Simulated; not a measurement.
# Sr2RuO4Ag6Mg2, r2SCAN: a self-consistent calculation at fixed positions

Program: an electronic-structure code (development build), plane waves with its own PAW datasets. The cell is a stack of two films. It was generated, and needn't be a real material.

## Input

Lengths are in Å, energies in eV and positions fractional. Keys for the starting density, mixing and convergence are left out.

```yaml
crystal:
  lattice:
    - [3.9766, -0.126597, -0.052986]
    - [0.126597, -3.866607, 0.084841]
    - [-0.203807, -0.326334, 14.84455]
  atoms:
    - { symbol: Sr, position: [0.906755, 0.9507, 0.327218] }
    - { symbol: Sr, position: [0.427205, 0.378761, 0.161345] }
    - { symbol: Ru, position: [0.927254, 0.86879, 0.053338] }
    - { symbol: O, position: [0.937748, 0.419351, 0.06485] }
    - { symbol: O, position: [0.394637, 0.905674, 0.042012] }
    - { symbol: O, position: [0.909381, 0.939114, 0.185037] }
    - { symbol: O, position: [0.45157, 0.418979, 0.319199] }
    - { symbol: Ag, position: [0.738997, 0.07504, 0.631944] }
    - { symbol: Ag, position: [0.695461, 0.109204, 0.909699] }
    - { symbol: Ag, position: [0.778599, 0.579719, 0.485323] }
    - { symbol: Ag, position: [0.669486, 0.568533, 0.782208] }
    - { symbol: Ag, position: [0.225454, 0.049088, 0.487639] }
    - { symbol: Ag, position: [0.210208, 0.102491, 0.768186] }
    - { symbol: Mg, position: [0.181359, 0.569545, 0.624999] }
    - { symbol: Mg, position: [0.203635, 0.530591, 0.901128] }
kpoints:
  mp_grid: { grid: [5, 5, 2], shift: [0.5, 0.5, 0.0] }
magnetization:
  spin_polarized: false
scf:
  occupations: { method: gaussian, width: 0.0169 }
  lower_state_search: "off"
hamiltonian:
  pseudopotentials: { kind: paw }
  xc: r2scan
basis:
  ecutwfc: 500
```

## Result

- Free energy: -64751.6079 eV per cell, -4316.7739 eV per atom (its zero depends on the PAW datasets)
- Energy extrapolated to zero smearing: -64751.6072 eV per cell
- Valence electrons: 194
- k-points at the start of the run: 26
- Spin: not polarised

Electrons near each atom are the smooth valence density's integral over a sphere (radii in Å: Sr 1.40, Ru 1.40, O 0.95, Ag 1.40, Mg 1.40). The spheres may overlap, only waves up to 11 Å⁻¹ are summed, and the values aren't ionic charges.

| Atom | Electrons |
|---|---|
| Sr 1 | 8.29 |
| Sr 2 | 8.21 |
| Ru 3 | 16.19 |
| O 4 | 5.88 |
| O 5 | 5.74 |
| O 6 | 5.74 |
| O 7 | 5.57 |
| Ag 8 | 18.22 |
| Ag 9 | 18.42 |
| Ag 10 | 18.23 |
| Ag 11 | 18.34 |
| Ag 12 | 18.22 |
| Ag 13 | 18.30 |
| Mg 14 | 9.18 |
| Mg 15 | 9.19 |

Long-wave Fourier components of the smooth valence density, as its integral over the cell times exp(-iG·r), in electrons:

| h k l | d, Å | Re | Im |
|---|---|---|---|
| 0 0 1 | 14.829 | -0.75 | 33.5 |
| 0 0 2 | 7.415 | 14.2 | -1.66 |
| 0 0 3 | 4.943 | -18.9 | -13.1 |
| 1 0 0 | 3.969 | 11.2 | 18.5 |
| 1 0 -1 | 3.862 | 2.53 | 11.2 |
| 0 1 0 | 3.858 | 18.2 | -5.40 |
| 1 0 1 | 3.806 | -4.70 | -2.83 |
| 0 1 1 | 3.775 | 13.0 | 1.73 |
| 0 0 4 | 3.707 | 10.5 | -10.1 |
| 0 1 -1 | 3.693 | -6.40 | -1.06 |
| 1 0 -2 | 3.543 | 12.6 | 16.1 |
| 0 1 2 | 3.487 | 13.3 | 2.83 |
| 1 0 2 | 3.458 | 14.3 | -6.52 |
| 0 1 -2 | 3.361 | 2.14 | 17.8 |

This state isn't known to be the ground state.
